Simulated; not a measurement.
# In2Nb2O8, PBE: a self-consistent calculation at fixed positions

Program: an electronic-structure code (development build), plane waves with its own PAW datasets. The cell is disordered. It was generated, and needn't be a real material.

## Input

Lengths are in Å, energies in eV and positions fractional. Keys for the starting density, mixing and convergence are left out.

```yaml
crystal:
  lattice:
    - [6.359261, 0.421401, 0.442976]
    - [-0.493807, 4.210399, 0.703872]
    - [-0.554789, 0.215744, 5.750929]
  atoms:
    - { symbol: In, position: [0.512817, 0.111123, 0.250994] }
    - { symbol: In, position: [0.063207, 0.111478, 0.385196] }
    - { symbol: Nb, position: [0.136303, 0.389868, 0.868853] }
    - { symbol: Nb, position: [0.752674, 0.55424, 0.515895] }
    - { symbol: O, position: [0.120781, 0.827277, 0.088697] }
    - { symbol: O, position: [0.816161, 0.936421, 0.041918] }
    - { symbol: O, position: [0.64379, 0.023795, 0.770859] }
    - { symbol: O, position: [0.383132, 0.347139, 0.55276] }
    - { symbol: O, position: [0.940474, 0.896911, 0.767212] }
    - { symbol: O, position: [0.337559, 0.808054, 0.583878] }
    - { symbol: O, position: [0.385341, 0.941951, 0.910049] }
    - { symbol: O, position: [0.301542, 0.543601, 0.254291] }
kpoints:
  mp_grid: { grid: [3, 4, 3], shift: [0.0, 0.5, 0.5] }
magnetization:
  spin_polarized: false
scf:
  occupations: { method: fermi_dirac }
  lower_state_search: "off"
hamiltonian:
  pseudopotentials: { kind: paw }
  xc: pbe
basis:
  ecutwfc: 420
```

## Result

- Free energy: -24814.2901 eV per cell, -2067.8575 eV per atom (its zero depends on the PAW datasets)
- Energy extrapolated to zero smearing: -24814.1432 eV per cell
- Valence electrons: 100
- k-points at the start of the run: 18
- Spin: not polarised

Electrons near each atom are the smooth valence density's integral over a sphere (radii in Å: In 1.40, Nb 1.40, O 0.95). The spheres may overlap, only waves up to 11 Å⁻¹ are summed, and the values aren't ionic charges.

| Atom | Electrons |
|---|---|
| In 1 | 11.41 |
| In 2 | 11.50 |
| Nb 3 | 10.78 |
| Nb 4 | 10.89 |
| O 5 | 5.45 |
| O 6 | 5.35 |
| O 7 | 5.32 |
| O 8 | 5.43 |
| O 9 | 5.45 |
| O 10 | 5.43 |
| O 11 | 5.37 |
| O 12 | 5.44 |

Long-wave Fourier components of the smooth valence density, as its integral over the cell times exp(-iG·r), in electrons:

| h k l | d, Å | Re | Im |
|---|---|---|---|
| 1 0 0 | 6.383 | 1.49 | -10.5 |
| 0 0 1 | 5.651 | -5.78 | -0.66 |
| 1 0 -1 | 4.266 | 8.88 | -8.31 |
| 0 1 0 | 4.199 | 14.2 | -2.25 |
| 1 0 1 | 4.197 | 1.39 | -0.03 |
| 0 1 1 | 3.770 | 4.76 | 1.80 |
| 1 -1 0 | 3.564 | 2.34 | 1.61 |
| 1 1 0 | 3.454 | -4.96 | 7.35 |
| 1 -1 -1 | 3.307 | -4.07 | 9.31 |
| 2 0 0 | 3.192 | 0.22 | -0.35 |
| 1 1 1 | 3.189 | -3.80 | 7.76 |
| 0 1 -1 | 3.075 | 15.0 | 7.06 |
| 0 0 2 | 2.826 | -0.30 | 5.75 |
| 2 0 -1 | 2.799 | 4.41 | 0.93 |

This state isn't known to be the ground state.
